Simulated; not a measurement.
# K3BF6, a composed functional: a self-consistent calculation at fixed positions

Program: an electronic-structure code (development build), plane waves with its own PAW datasets. The cell is a known structure type with other elements put in, at an estimated volume. It was generated, and needn't be a real material.

## Input

Lengths are in Å, energies in eV and positions fractional. Keys for the starting density, mixing and convergence are left out.

```yaml
crystal:
  lattice:
    - [0.0, 4.269361, 4.269361]
    - [4.269361, 0.0, 4.269361]
    - [4.269361, 4.269361, 0.0]
  atoms:
    - { symbol: K, position: [0.25, 0.25, 0.25] }
    - { symbol: K, position: [0.75, 0.75, 0.75] }
    - { symbol: K, position: [0.0, 0.0, 0.0] }
    - { symbol: B, position: [0.5, 0.5, 0.5] }
    - { symbol: F, position: [0.7098, 0.2902, 0.2902] }
    - { symbol: F, position: [0.2902, 0.7098, 0.2902] }
    - { symbol: F, position: [0.2902, 0.7098, 0.7098] }
    - { symbol: F, position: [0.7098, 0.2902, 0.7098] }
    - { symbol: F, position: [0.2902, 0.2902, 0.7098] }
    - { symbol: F, position: [0.7098, 0.7098, 0.2902] }
kpoints:
  mp_grid: { grid: [4, 4, 4], shift: [0.0, 0.0, 0.0] }
magnetization:
  spin_polarized: false
scf:
  occupations: { method: methfessel_paxton, width: 0.1739 }
  lower_state_search: "off"
hamiltonian:
  pseudopotentials: { kind: paw }
  xc: { exchange: { rpw86: 0.65, slater: 0.35 }, correlation: pbe }
basis:
  ecutwfc: 420
```

## Result

- Free energy: -9572.0690 eV per cell, -957.2069 eV per atom (its zero depends on the PAW datasets)
- Energy extrapolated to zero smearing: -9572.0690 eV per cell
- Valence electrons: 72
- k-points at the start of the run: 8
- Spin: not polarised

Electrons near each atom are the smooth valence density's integral over a sphere (radii in Å: K 1.40, B 1.15, F 0.96). The spheres may overlap, only waves up to 11 Å⁻¹ are summed, and the values aren't ionic charges.

| Atom | Electrons |
|---|---|
| K 1 | 7.79 |
| K 2 | 7.79 |
| K 3 | 7.94 |
| B 4 | 2.56 |
| F 5 | 6.66 |
| F 6 | 6.66 |
| F 7 | 6.66 |
| F 8 | 6.66 |
| F 9 | 6.66 |
| F 10 | 6.66 |

Long-wave Fourier components of the smooth valence density, as its integral over the cell times exp(-iG·r), in electrons:

| h k l | d, Å | Re | Im |
|---|---|---|---|
| 0 0 1 | 4.930 | -4.63 | 0.00 |
| 0 1 0 | 4.930 | -4.63 | 0.00 |
| 1 0 0 | 4.930 | -4.63 | 0.00 |
| 1 1 1 | 4.930 | -4.63 | 0.00 |
| 0 1 1 | 4.269 | 9.33 | 0.00 |
| 1 0 1 | 4.269 | 9.33 | 0.00 |
| 1 1 0 | 4.269 | 9.33 | 0.00 |
| 0 1 -1 | 3.019 | 7.87 | 0.00 |
| 1 0 -1 | 3.019 | 7.87 | 0.00 |
| 1 1 2 | 3.019 | 7.87 | 0.00 |
| 1 2 1 | 3.019 | 7.87 | 0.00 |
| 1 -1 0 | 3.019 | 7.87 | 0.00 |
| 2 1 1 | 3.019 | 7.87 | 0.00 |
| 0 1 2 | 2.575 | 5.56 | 0.00 |

This state isn't known to be the ground state.
